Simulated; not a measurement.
# Al2Be2O6, a composed functional: a self-consistent calculation at fixed positions

Program: an electronic-structure code (development build), plane waves with its own PAW datasets. The cell is a known structure type with other elements put in, then strained and with its atoms displaced. It was generated, and needn't be a real material.

## Input

Lengths are in Å, energies in eV and positions fractional. Keys for the starting density, mixing and convergence are left out.

```yaml
crystal:
  lattice:
    - [4.524723, 0.097666, -0.050829]
    - [-2.17778, 3.866697, -0.05051]
    - [-2.286339, 1.166359, 4.598877]
  atoms:
    - { symbol: Al, position: [0.008464, 0.000604, 0.003475] }
    - { symbol: Al, position: [0.512215, 0.506276, 0.509239] }
    - { symbol: Be, position: [0.25795, 0.74714, 0.748951] }
    - { symbol: Be, position: [0.74329, 0.252251, 0.242021] }
    - { symbol: O, position: [0.928272, 0.742262, 0.73992] }
    - { symbol: O, position: [0.246767, 0.443242, 0.750007] }
    - { symbol: O, position: [0.565864, 0.056005, 0.763175] }
    - { symbol: O, position: [0.059712, 0.252493, 0.245162] }
    - { symbol: O, position: [0.743569, 0.562917, 0.249374] }
    - { symbol: O, position: [0.445862, 0.939369, 0.247146] }
kpoints:
  mp_grid: { grid: [5, 5, 4], shift: [0.0, 0.0, 0.0] }
magnetization:
  spin_polarized: false
scf:
  occupations: { method: gaussian, width: 0.0349 }
  lower_state_search: "off"
hamiltonian:
  pseudopotentials: { kind: paw }
  xc:
    exchange: { pbe: { weight: 1.0, kappa: 1.223, mu: 0.2121 } }
    correlation: pbe
basis:
  ecutwfc: 420
```

## Result

- Free energy: -4676.1977 eV per cell, -467.6198 eV per atom (its zero depends on the PAW datasets)
- Energy extrapolated to zero smearing: -4676.1948 eV per cell
- Valence electrons: 46
- k-points at the start of the run: 51
- Spin: not polarised

Electrons near each atom are the smooth valence density's integral over a sphere (radii in Å: Al 1.40, Be 1.31, O 0.95). The spheres may overlap, only waves up to 11 Å⁻¹ are summed, and the values aren't ionic charges.

| Atom | Electrons |
|---|---|
| Al 1 | 3.42 |
| Al 2 | 3.54 |
| Be 3 | 6.97 |
| Be 4 | 6.81 |
| O 5 | 5.86 |
| O 6 | 5.87 |
| O 7 | 5.83 |
| O 8 | 5.84 |
| O 9 | 5.82 |
| O 10 | 5.85 |

Long-wave Fourier components of the smooth valence density, as its integral over the cell times exp(-iG·r), in electrons:

| h k l | d, Å | Re | Im |
|---|---|---|---|
| 0 0 1 | 4.595 | 0.43 | 0.04 |
| 0 1 0 | 3.800 | -0.32 | 0.35 |
| 1 0 0 | 3.792 | -0.30 | 0.73 |
| 1 -1 -1 | 3.702 | -0.43 | 0.66 |
| 1 0 -1 | 3.511 | -2.89 | -0.33 |
| 1 -1 0 | 3.358 | -2.49 | 0.72 |
| 0 1 1 | 3.347 | -2.31 | -0.89 |
| 0 1 -1 | 2.636 | 3.99 | -0.29 |
| 1 -1 -2 | 2.565 | 3.48 | 0.15 |
| 1 0 1 | 2.560 | 2.54 | 0.18 |
| 1 0 -2 | 2.310 | 0.33 | 0.61 |
| 1 1 0 | 2.301 | -10.5 | -0.09 |
| 0 0 2 | 2.298 | -22.4 | -0.29 |
| 2 -1 -1 | 2.260 | -9.69 | -0.20 |

This state isn't known to be the ground state.
